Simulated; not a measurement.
# K2Sb2Al2O7, r2SCAN: a self-consistent calculation at fixed positions

Program: an electronic-structure code (development build), plane waves with its own PAW datasets. The cell is strained, with displaced atoms. It was generated, and needn't be a real material.

## Input

Lengths are in Å, energies in eV and positions fractional. Keys for the starting density, mixing and convergence are left out.

```yaml
crystal:
  lattice:
    - [5.428694, 0.016264, -0.025577]
    - [-2.700262, 4.729893, -0.010827]
    - [-0.036533, -0.038949, 7.83834]
  atoms:
    - { symbol: K, position: [0.32448, 0.638628, 0.598697] }
    - { symbol: K, position: [0.660641, 0.335149, 0.402962] }
    - { symbol: Sb, position: [0.339913, 0.676271, 0.151274] }
    - { symbol: Sb, position: [0.668059, 0.340744, 0.834614] }
    - { symbol: Al, position: [0.997233, 0.018483, 0.209868] }
    - { symbol: Al, position: [0.008876, 0.997808, 0.776813] }
    - { symbol: O, position: [0.169365, 0.834857, 0.296925] }
    - { symbol: O, position: [0.174356, 0.334719, 0.291511] }
    - { symbol: O, position: [0.671812, 0.858994, 0.295821] }
    - { symbol: O, position: [0.826471, 0.158296, 0.713648] }
    - { symbol: O, position: [0.338433, 0.189968, 0.718601] }
    - { symbol: O, position: [0.824526, 0.662014, 0.701263] }
    - { symbol: O, position: [0.998833, 0.013302, 0.999873] }
kpoints:
  mp_grid: { grid: [4, 4, 3], shift: [0.0, 0.5, 0.5] }
magnetization:
  spin_polarized: false
scf:
  occupations: { method: gaussian, width: 0.1545 }
  lower_state_search: "off"
hamiltonian:
  pseudopotentials: { kind: paw }
  xc: r2scan
basis:
  ecutwfc: 500
```

## Result

- Free energy: -21154.6330 eV per cell, -1627.2795 eV per atom (its zero depends on the PAW datasets)
- Energy extrapolated to zero smearing: -21154.6330 eV per cell
- Valence electrons: 96
- k-points at the start of the run: 24
- Spin: not polarised

Electrons near each atom are the smooth valence density's integral over a sphere (radii in Å: K 1.40, Sb 1.40, Al 1.40, O 0.95). The spheres may overlap, only waves up to 11 Å⁻¹ are summed, and the values aren't ionic charges.

| Atom | Electrons |
|---|---|
| K 1 | 7.87 |
| K 2 | 7.87 |
| Sb 3 | 13.60 |
| Sb 4 | 14.18 |
| Al 5 | 5.55 |
| Al 6 | 5.42 |
| O 7 | 5.83 |
| O 8 | 5.90 |
| O 9 | 5.88 |
| O 10 | 5.93 |
| O 11 | 6.01 |
| O 12 | 5.93 |
| O 13 | 5.90 |

Long-wave Fourier components of the smooth valence density, as the integral over the cell of the density times exp(-iG·r), in electrons:

| h k l | d, Å | Re | Im |
|---|---|---|---|
| 0 0 1 | 7.838 | -0.68 | 0.84 |
| 0 1 0 | 4.738 | -5.31 | -1.46 |
| 1 0 0 | 4.722 | -5.46 | 0.28 |
| 1 -1 0 | 4.698 | -3.10 | 1.17 |
| 0 1 -1 | 4.072 | -13.5 | 3.03 |
| 1 0 -1 | 4.068 | 21.6 | -0.56 |
| 0 1 1 | 4.037 | 22.8 | -2.40 |
| 1 -1 -1 | 4.035 | -14.7 | -0.66 |
| 1 -1 1 | 4.024 | 20.7 | 2.31 |
| 1 0 1 | 4.022 | -14.6 | -0.72 |
| 0 0 2 | 3.919 | -27.4 | 0.18 |
| 1 0 -2 | 3.035 | 19.9 | -1.28 |
| 0 1 -2 | 3.034 | -17.7 | 0.39 |
| 1 -1 -2 | 3.014 | -17.3 | 1.26 |

This state isn't known to be the ground state.
